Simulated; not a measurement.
# Ge2Ti2Y2, LDA with spin-orbit coupling: a self-consistent calculation at fixed positions

Program: an electronic-structure code (development build), plane waves with its own PAW datasets. The cell is strained, with displaced atoms. It was generated, and needn't be a real material.

## Input

Lengths are in Å, energies in eV and positions fractional. Keys for the starting density, mixing and convergence are left out.

```yaml
crystal:
  lattice:
    - [0.050499, 4.103571, 0.047942]
    - [4.070946, 0.050499, 0.009357]
    - [2.043093, 1.986704, -7.579158]
  atoms:
    - { symbol: Ge, position: [0.161114, 0.181723, 0.718536] }
    - { symbol: Ge, position: [0.859426, 0.835743, 0.292132] }
    - { symbol: Ti, position: [0.49625, 0.938591, 0.008895], spin: 1, spin_axis: [0.25232, 0.24536, -0.93602] }
    - { symbol: Ti, position: [0.011584, 0.503464, 0.003027], spin: 1, spin_axis: [0.25232, 0.24536, -0.93602] }
    - { symbol: "Y", position: [0.352592, 0.341523, 0.340191] }
    - { symbol: "Y", position: [0.653508, 0.655187, 0.675044] }
kpoints:
  mp_grid: { grid: [5, 5, 3], shift: [0.5, 0.0, 0.5] }
magnetization:
  noncollinear: true
  spin_orbit: true
scf:
  occupations: { method: fermi_dirac }
hamiltonian:
  pseudopotentials: { kind: paw_fr }
  xc: lda
basis:
  ecutwfc: 420
```

## Result

- Free energy: -20828.2082 eV per cell, -3471.3680 eV per atom (its zero depends on the PAW datasets)
- Energy extrapolated to zero smearing: -20828.0688 eV per cell
- Valence electrons: 74
- k-points at the start of the run: 75
- Spin: spinor wavefunctions
- Total spin moment of the cell: about (0.1, 0.1, -0.2) μB

Electrons near each atom are the smooth valence density's integral over a sphere (radii in Å: Ge 1.40, Ti 1.40, Y 1.40). The spheres may overlap, only waves up to 11 Å⁻¹ are summed, and the values aren't ionic charges. The spin moments are the program's own, under a smooth weight round each atom that overlaps its neighbours', so an atom can show some of a neighbour's spin and they needn't add up to the total.

| Atom | Electrons | Spin moment (x, y, z), μB |
|---|---|---|
| Ge 1 | 13.14 | 0.00, 0.00, 0.00 |
| Ge 2 | 13.13 | 0.00, 0.00, 0.00 |
| Ti 3 | 10.83 | 0.02, 0.02, -0.07 |
| Ti 4 | 10.81 | 0.01, 0.01, -0.06 |
| Y 5 | 8.96 | 0.00, 0.00, 0.00 |
| Y 6 | 8.98 | 0.00, 0.00, 0.00 |

Long-wave Fourier components of the smooth valence density, as its integral over the cell times exp(-iG·r), in electrons:

| h k l | d, Å | Re | Im |
|---|---|---|---|
| 0 0 1 | 7.606 | 6.42 | -0.16 |
| 1 0 0 | 3.984 | 4.81 | -1.55 |
| 1 0 1 | 3.937 | 8.79 | -1.58 |
| 0 1 0 | 3.936 | 1.99 | 2.88 |
| 0 1 1 | 3.928 | 10.1 | 1.98 |
| 0 0 2 | 3.803 | -9.27 | 0.68 |
| 1 0 -1 | 3.226 | -7.49 | -0.13 |
| 0 1 -1 | 3.180 | -9.14 | 4.38 |
| 0 1 2 | 3.168 | -5.38 | 3.56 |
| 1 0 2 | 3.153 | -6.64 | 0.89 |
| 1 1 1 | 2.925 | 14.7 | -5.08 |
| 1 -1 0 | 2.854 | 15.1 | 2.36 |
| 1 1 0 | 2.749 | -24.4 | -1.04 |
| 1 1 2 | 2.712 | -18.7 | -0.49 |

This state isn't known to be the ground state.
